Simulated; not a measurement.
# F6Rb2KCr, PBE +U: a self-consistent calculation at fixed positions

Program: an electronic-structure code (development build), plane waves with its own PAW datasets. The cell is a slab in vacuum. It was generated, and needn't be a real material.

## Input

Lengths are in Å, energies in eV and positions fractional. Keys for the starting density, mixing and convergence are left out.

```yaml
crystal:
  lattice:
    - [6.236622, 0.0, 0.0]
    - [-3.108719, -5.380248, 0.0]
    - [0.0, 0.0, 15.711205]
  atoms:
    - { symbol: F, position: [0.410638, 0.104737, 0.113298] }
    - { symbol: F, position: [0.545822, 0.959129, 0.288203] }
    - { symbol: F, position: [0.08584, 0.513567, 0.260219] }
    - { symbol: F, position: [0.890509, 0.609705, 0.120426] }
    - { symbol: F, position: [0.049934, 0.933281, 0.271861] }
    - { symbol: F, position: [0.380661, 0.614042, 0.131754] }
    - { symbol: Rb, position: [0.530839, 0.446048, 0.278223] }
    - { symbol: Rb, position: [0.850736, 0.123832, 0.098606] }
    - { symbol: K, position: [0.521772, 0.461925, 0.032441] }
    - { symbol: Cr, position: [0.213689, 0.796973, 0.208381] }
kpoints:
  mp_grid: { grid: [4, 4, 1], shift: [0.5, 0.5, 0.0] }
magnetization:
  spin_polarized: true
  magnetic_field: -33.28
scf:
  occupations: { method: fermi_dirac, width: 0.0153 }
hamiltonian:
  pseudopotentials: { kind: paw }
  xc: pbe
  hubbard:
    projectors: all-electron-ortho-atomic
    sites: [{ species: Cr, l: d, u_eff: 5.0 }]
basis:
  ecutwfc: 420
```

## Result

- Free energy: -16306.0559 eV per cell, -1630.6056 eV per atom (its zero depends on the PAW datasets)
- Energy extrapolated to zero smearing: -16306.0559 eV per cell
- Valence electrons: 83
- k-points at the start of the run: 8
- Spin: collinear
- Total spin moment of the cell: about -3.0 μB

Electrons near each atom are the smooth valence density's integral over a sphere (radii in Å: F 0.96, Rb 1.40, K 1.40, Cr 1.40). The spheres may overlap, only waves up to 11 Å⁻¹ are summed, and the values aren't ionic charges. The spin moments are the program's own, from other spheres that don't overlap.

| Atom | Electrons | Spin moment, μB |
|---|---|---|
| F 1 | 6.69 | 0.00 |
| F 2 | 6.63 | 0.04 |
| F 3 | 6.76 | -0.02 |
| F 4 | 6.67 | 0.02 |
| F 5 | 6.69 | 0.01 |
| F 6 | 6.70 | 0.01 |
| Rb 7 | 7.44 | 0.00 |
| Rb 8 | 7.44 | 0.00 |
| K 9 | 7.98 | 0.00 |
| Cr 10 | 13.61 | -2.26 |

Eigenvalues of the Hubbard occupation matrices (spin up; spin down):

- Cr 10 3d: 0.06 0.07 0.09 0.15 0.19; 0.25 0.27 0.98 0.98 0.98

Long-wave Fourier components of the smooth valence density, as its integral over the cell times exp(-iG·r), in electrons:

| h k l | d, Å | Re | Im |
|---|---|---|---|
| 0 0 1 | 15.711 | 29.4 | -64.0 |
| 0 0 2 | 7.856 | -27.3 | -29.0 |
| 1 0 0 | 5.400 | -6.85 | -11.2 |
| 1 -1 0 | 5.392 | -8.39 | -9.55 |
| 0 1 0 | 5.380 | -4.00 | 12.2 |
| 0 0 3 | 5.237 | -5.62 | 6.04 |
| 1 0 1 | 5.107 | -18.0 | 0.46 |
| 1 0 -1 | 5.107 | 7.20 | -1.58 |
| 1 -1 1 | 5.100 | -6.49 | 8.09 |
| 1 -1 -1 | 5.100 | 8.32 | -15.4 |
| 0 1 1 | 5.090 | 7.74 | -0.36 |
| 0 1 -1 | 5.090 | -19.9 | 0.47 |
| 1 0 2 | 4.450 | -11.8 | 14.8 |
| 1 0 -2 | 4.450 | -3.03 | 13.6 |

This state isn't known to be the ground state.
